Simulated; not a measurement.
# Zn2CuAs2O8, PBE: a self-consistent calculation at fixed positions

Program: an electronic-structure code (development build), plane waves with its own PAW datasets. The cell is strained, with displaced atoms. It was generated, and needn't be a real material.

## Input

Lengths are in Å, energies in eV and positions fractional. Keys for the starting density, mixing and convergence are left out.

```yaml
crystal:
  lattice:
    - [5.036439, 0.001828, 0.006382]
    - [0.468323, 6.634093, 0.017311]
    - [-2.001783, -1.725469, 4.495331]
  atoms:
    - { symbol: Zn, position: [0.231991, 0.180816, 0.719291] }
    - { symbol: Zn, position: [0.797819, 0.826724, 0.264568] }
    - { symbol: Cu, position: [0.500089, 0.489053, 0.506774] }
    - { symbol: As, position: [0.857457, 0.262153, 0.140987] }
    - { symbol: As, position: [0.131403, 0.713563, 0.846913] }
    - { symbol: O, position: [0.189039, 0.343111, 0.119972] }
    - { symbol: O, position: [0.817394, 0.654286, 0.857286] }
    - { symbol: O, position: [0.916361, 0.135796, 0.336353] }
    - { symbol: O, position: [0.076212, 0.86804, 0.651065] }
    - { symbol: O, position: [0.633615, 0.144462, 0.776479] }
    - { symbol: O, position: [0.367348, 0.842034, 0.188444] }
    - { symbol: O, position: [0.750623, 0.50199, 0.28938] }
    - { symbol: O, position: [0.276826, 0.506121, 0.724173] }
kpoints:
  mp_grid: { grid: [4, 3, 4], shift: [0.5, 0.0, 0.5] }
magnetization:
  spin_polarized: false
scf:
  occupations: { method: fermi_dirac }
  lower_state_search: "off"
hamiltonian:
  pseudopotentials: { kind: paw }
  xc: pbe
basis:
  ecutwfc: 420
```

## Result

- Free energy: -27507.7556 eV per cell, -2115.9812 eV per atom (its zero depends on the PAW datasets)
- Energy extrapolated to zero smearing: -27507.6943 eV per cell
- Valence electrons: 121
- k-points at the start of the run: 24
- Spin: not polarised

Electrons near each atom are the smooth valence density's integral over a sphere (radii in Å: Zn 1.40, Cu 1.40, As 1.40, O 0.95). The spheres may overlap, only waves up to 11 Å⁻¹ are summed, and the values aren't ionic charges.

| Atom | Electrons |
|---|---|
| Zn 1 | 11.61 |
| Zn 2 | 11.61 |
| Cu 3 | 19.06 |
| As 4 | 17.50 |
| As 5 | 17.76 |
| O 6 | 5.69 |
| O 7 | 5.83 |
| O 8 | 6.17 |
| O 9 | 5.91 |
| O 10 | 5.75 |
| O 11 | 5.80 |
| O 12 | 5.84 |
| O 13 | 6.02 |

Long-wave Fourier components of the smooth valence density, as its integral over the cell times exp(-iG·r), in electrons:

| h k l | d, Å | Re | Im |
|---|---|---|---|
| 0 1 0 | 6.200 | -15.5 | -1.26 |
| 1 0 0 | 4.639 | 8.60 | 0.35 |
| 0 0 1 | 4.502 | -2.80 | 1.80 |
| 0 1 -1 | 4.478 | 15.0 | 3.98 |
| 1 0 -1 | 4.115 | -11.5 | 2.46 |
| 1 1 -1 | 3.928 | 6.72 | 0.76 |
| 1 -1 0 | 3.857 | 13.2 | -1.26 |
| 1 1 0 | 3.587 | 17.9 | 4.45 |
| 0 1 1 | 3.149 | 3.39 | -1.02 |
| 0 2 -1 | 3.125 | -54.2 | -3.17 |
| 0 2 0 | 3.100 | -12.9 | -1.09 |
| 1 -1 -1 | 3.081 | -45.0 | 3.23 |
| 1 2 -1 | 2.856 | 22.8 | 0.98 |
| 1 -1 1 | 2.797 | -9.28 | 3.13 |

This state isn't known to be the ground state.
